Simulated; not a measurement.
# Bi2O4YbBr, a composed functional: a self-consistent calculation at fixed positions

Program: an electronic-structure code (development build), plane waves with its own PAW datasets. The cell is a known structure type with other elements put in, at an estimated volume. It was generated, and needn't be a real material.

## Input

Lengths are in Å, energies in eV and positions fractional. Keys for the starting density, mixing and convergence are left out.

```yaml
crystal:
  lattice:
    - [3.84686601, 0.0, 0.0]
    - [0.0, 3.84686601, 0.0]
    - [0.0, 0.0, 9.09814442]
  atoms:
    - { symbol: Bi, position: [0.5, 0.5, 0.7284] }
    - { symbol: Bi, position: [0.5, 0.5, 0.2716] }
    - { symbol: O, position: [0.5, 0.0, 0.847] }
    - { symbol: O, position: [0.0, 0.5, 0.847] }
    - { symbol: O, position: [0.5, 0.0, 0.153] }
    - { symbol: O, position: [0.0, 0.5, 0.153] }
    - { symbol: Yb, position: [0.0, 0.0, 0.0] }
    - { symbol: Br, position: [0.0, 0.0, 0.5] }
kpoints:
  mp_grid: { grid: [5, 5, 2], shift: [0.0, 0.0, 0.5] }
magnetization:
  spin_polarized: false
scf:
  occupations: { method: gaussian, width: 0.0939 }
  lower_state_search: "off"
hamiltonian:
  pseudopotentials: { kind: paw }
  xc: { exchange: b88, correlation: pbe }
basis:
  ecutwfc: 420
```

## Result

- Free energy: -43784.4247 eV per cell, -5473.0531 eV per atom (its zero depends on the PAW datasets)
- Energy extrapolated to zero smearing: -43784.3933 eV per cell
- Valence electrons: 85
- k-points at the start of the run: 6
- Spin: not polarised

Electrons near each atom are the smooth valence density's integral over a sphere (radii in Å: Bi 1.40, O 0.95, Yb 1.40, Br 1.40). The spheres may overlap, only waves up to 11 Å⁻¹ are summed, and the values aren't ionic charges.

| Atom | Electrons |
|---|---|
| Bi 1 | 12.79 |
| Bi 2 | 12.79 |
| O 3 | 5.70 |
| O 4 | 5.70 |
| O 5 | 5.70 |
| O 6 | 5.70 |
| Yb 7 | 22.04 |
| Br 8 | 6.09 |

Long-wave Fourier components of the smooth valence density, as its integral over the cell times exp(-iG·r), in electrons:

| h k l | d, Å | Re | Im |
|---|---|---|---|
| 0 0 1 | 9.098 | 26.0 | 0.00 |
| 0 0 2 | 4.549 | -3.71 | 0.00 |
| 0 1 0 | 3.847 | 3.31 | 0.00 |
| 1 0 0 | 3.847 | 3.31 | 0.00 |
| 0 1 1 | 3.543 | 16.7 | 0.00 |
| 0 1 -1 | 3.543 | 16.7 | 0.00 |
| 1 0 1 | 3.543 | 16.7 | 0.00 |
| 1 0 -1 | 3.543 | 16.7 | 0.00 |
| 0 0 3 | 3.033 | 2.27 | 0.00 |
| 0 1 2 | 2.937 | 33.7 | 0.00 |
| 0 1 -2 | 2.937 | 33.7 | 0.00 |
| 1 0 2 | 2.937 | 33.7 | 0.00 |
| 1 0 -2 | 2.937 | 33.7 | 0.00 |
| 1 1 0 | 2.720 | 14.9 | 0.00 |

This state isn't known to be the ground state.
